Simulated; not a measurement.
# LaCo2B2, PBE: a self-consistent calculation at fixed positions

Program: an electronic-structure code (development build), plane waves with its own PAW datasets. The cell is strained, with displaced atoms. It was generated, and needn't be a real material.

## Input

Lengths are in Å, energies in eV and positions fractional. Keys for the starting density, mixing and convergence are left out.

```yaml
crystal:
  lattice:
    - [-0.00676, 3.727153, -0.064764]
    - [3.560085, -0.00676, -0.047202]
    - [1.843338, 1.95168, -5.374722]
  atoms:
    - { symbol: La, position: [0.977278, 0.967194, 0.986092] }
    - { symbol: Co, position: [0.746986, 0.216954, 0.538929] }
    - { symbol: Co, position: [0.237094, 0.693933, 0.513758] }
    - { symbol: B, position: [0.41352, 0.399385, 0.263709] }
    - { symbol: B, position: [0.691567, 0.557575, 0.748517] }
kpoints:
  mp_grid: { grid: [5, 5, 4], shift: [0.0, 0.0, 0.5] }
magnetization:
  spin_polarized: false
scf:
  occupations: { method: fermi_dirac, width: 0.0603 }
  lower_state_search: "off"
hamiltonian:
  pseudopotentials: { kind: paw }
  xc: pbe
basis:
  ecutwfc: 420
```

## Result

- Free energy: -16814.2192 eV per cell, -3362.8438 eV per atom (its zero depends on the PAW datasets)
- Energy extrapolated to zero smearing: -16814.1960 eV per cell
- Valence electrons: 51
- k-points at the start of the run: 50
- Spin: not polarised

Electrons near each atom are the smooth valence density's integral over a sphere (radii in Å: La 1.40, Co 1.39, B 1.15). The spheres may overlap, only waves up to 11 Å⁻¹ are summed, and the values aren't ionic charges.

| Atom | Electrons |
|---|---|
| La 1 | 8.36 |
| Co 2 | 16.92 |
| Co 3 | 16.98 |
| B 4 | 2.60 |
| B 5 | 2.87 |

Long-wave Fourier components of the smooth valence density, as its integral over the cell times exp(-iG·r), in electrons:

| h k l | d, Å | Re | Im |
|---|---|---|---|
| 0 0 1 | 5.315 | -22.7 | 5.74 |
| 1 0 1 | 3.554 | -0.32 | 2.50 |
| 1 0 0 | 3.478 | 3.80 | 1.54 |
| 0 1 1 | 3.402 | 7.36 | 1.74 |
| 0 1 0 | 3.349 | 0.01 | 0.09 |
| 0 0 2 | 2.658 | 22.8 | -6.87 |
| 1 0 2 | 2.613 | 8.50 | -0.88 |
| 1 -1 0 | 2.579 | -17.8 | 4.15 |
| 1 1 1 | 2.568 | -17.7 | -2.98 |
| 0 1 2 | 2.544 | -0.80 | 1.44 |
| 1 0 -1 | 2.524 | 5.35 | -0.05 |
| 0 1 -1 | 2.479 | 3.45 | 0.44 |
| 1 1 2 | 2.352 | 22.5 | 1.30 |
| 1 -1 1 | 2.325 | 22.6 | -8.50 |

This state isn't known to be the ground state.
